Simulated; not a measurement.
# Re3LuSi2O4H2Cr2, r2SCAN +U: a self-consistent calculation at fixed positions

Program: an electronic-structure code (development build), plane waves with its own PAW datasets. The cell is a stack of two films. It was generated, and needn't be a real material.

## Input

Lengths are in Å, energies in eV and positions fractional. Keys for the starting density, mixing and convergence are left out.

```yaml
crystal:
  lattice:
    - [6.443314, 0.215351, 0.01456]
    - [-0.108087, -3.048424, 0.024715]
    - [0.020769, -0.070242, 9.389949]
  atoms:
    - { symbol: Re, position: [0.755357, 0.412138, 0.195289] }
    - { symbol: Re, position: [0.014001, 0.415174, 0.478118] }
    - { symbol: Re, position: [0.259753, 0.392241, 0.189087] }
    - { symbol: Lu, position: [0.50956, 0.939141, 0.476279] }
    - { symbol: Si, position: [0.512336, 0.948387, 0.104132] }
    - { symbol: Si, position: [0.019339, 0.903317, 0.287099] }
    - { symbol: O, position: [0.954973, 0.070466, 0.919087] }
    - { symbol: O, position: [0.662225, 0.567684, 0.746912] }
    - { symbol: H, position: [0.801592, 0.065644, 0.945909] }
    - { symbol: H, position: [0.67416, 0.562905, 0.643405] }
    - { symbol: Cr, position: [0.502023, 0.068151, 0.795992] }
    - { symbol: Cr, position: [0.004135, 0.54905, 0.79523] }
    - { symbol: O, position: [0.004572, 0.046635, 0.626174] }
    - { symbol: O, position: [0.265494, 0.553945, 0.812924] }
kpoints:
  mp_grid: { grid: [3, 6, 2], shift: [0.5, 0.0, 0.0] }
magnetization:
  spin_polarized: false
scf:
  occupations: { method: fermi_dirac, width: 0.1299 }
  lower_state_search: "off"
hamiltonian:
  pseudopotentials: { kind: paw }
  xc: r2scan
  hubbard:
    projectors: all-electron-ortho-atomic
    sites:
      - { species: Cr, l: d, u_eff: 4.4 }
      - { species: Re, l: d, u_eff: 0.92 }
total_charge: -1
basis:
  ecutwfc: 500
```

## Result

- Free energy: -57703.6800 eV per cell, -4121.6914 eV per atom (its zero depends on the PAW datasets)
- Energy extrapolated to zero smearing: -57703.4847 eV per cell
- Valence electrons: 133
- k-points at the start of the run: 20
- Spin: not polarised

Electrons near each atom are the smooth valence density's integral over a sphere (radii in Å: Re 1.40, Lu 1.40, Si 1.40, O 0.95, H 0.66, Cr 1.40). The spheres may overlap, only waves up to 11 Å⁻¹ are summed, and the values aren't ionic charges.

| Atom | Electrons |
|---|---|
| Re 1 | 13.91 |
| Re 2 | 14.22 |
| Re 3 | 13.95 |
| Lu 4 | 22.87 |
| Si 5 | 4.19 |
| Si 6 | 4.62 |
| O 7 | 5.91 |
| O 8 | 6.03 |
| H 9 | 0.97 |
| H 10 | 1.08 |
| Cr 11 | 13.77 |
| Cr 12 | 14.50 |
| O 13 | 5.85 |
| O 14 | 5.79 |

Eigenvalues of the Hubbard occupation matrices (for one spin):

- Re 1 5d: 0.53 0.57 0.61 0.72 0.76
- Re 2 5d: 0.48 0.48 0.51 0.68 0.83
- Re 3 5d: 0.54 0.56 0.62 0.71 0.74
- Cr 11 3d: 0.05 0.16 0.23 0.92 0.98
- Cr 12 3d: 0.15 0.17 0.25 0.77 0.96

Long-wave Fourier components of the smooth valence density, as its integral over the cell times exp(-iG·r), in electrons:

| h k l | d, Å | Re | Im |
|---|---|---|---|
| 0 0 1 | 9.389 | -14.4 | 7.35 |
| 1 0 0 | 6.432 | -2.50 | 1.98 |
| 1 0 1 | 5.319 | 6.83 | 2.87 |
| 1 0 -1 | 5.293 | 8.33 | -4.81 |
| 0 0 2 | 4.694 | -13.2 | 8.04 |
| 1 0 2 | 3.801 | -2.75 | -0.28 |
| 1 0 -2 | 3.782 | -7.12 | 1.31 |
| 2 0 0 | 3.216 | 31.8 | -4.40 |
| 0 0 3 | 3.130 | -52.9 | -13.8 |
| 2 0 1 | 3.047 | -22.9 | 33.9 |
| 0 1 0 | 3.043 | -3.34 | -7.48 |
| 2 0 -1 | 3.037 | -30.2 | -19.7 |
| 0 1 1 | 2.908 | -20.7 | -0.24 |
| 0 1 -1 | 2.881 | -4.77 | -11.9 |

This state isn't known to be the ground state.
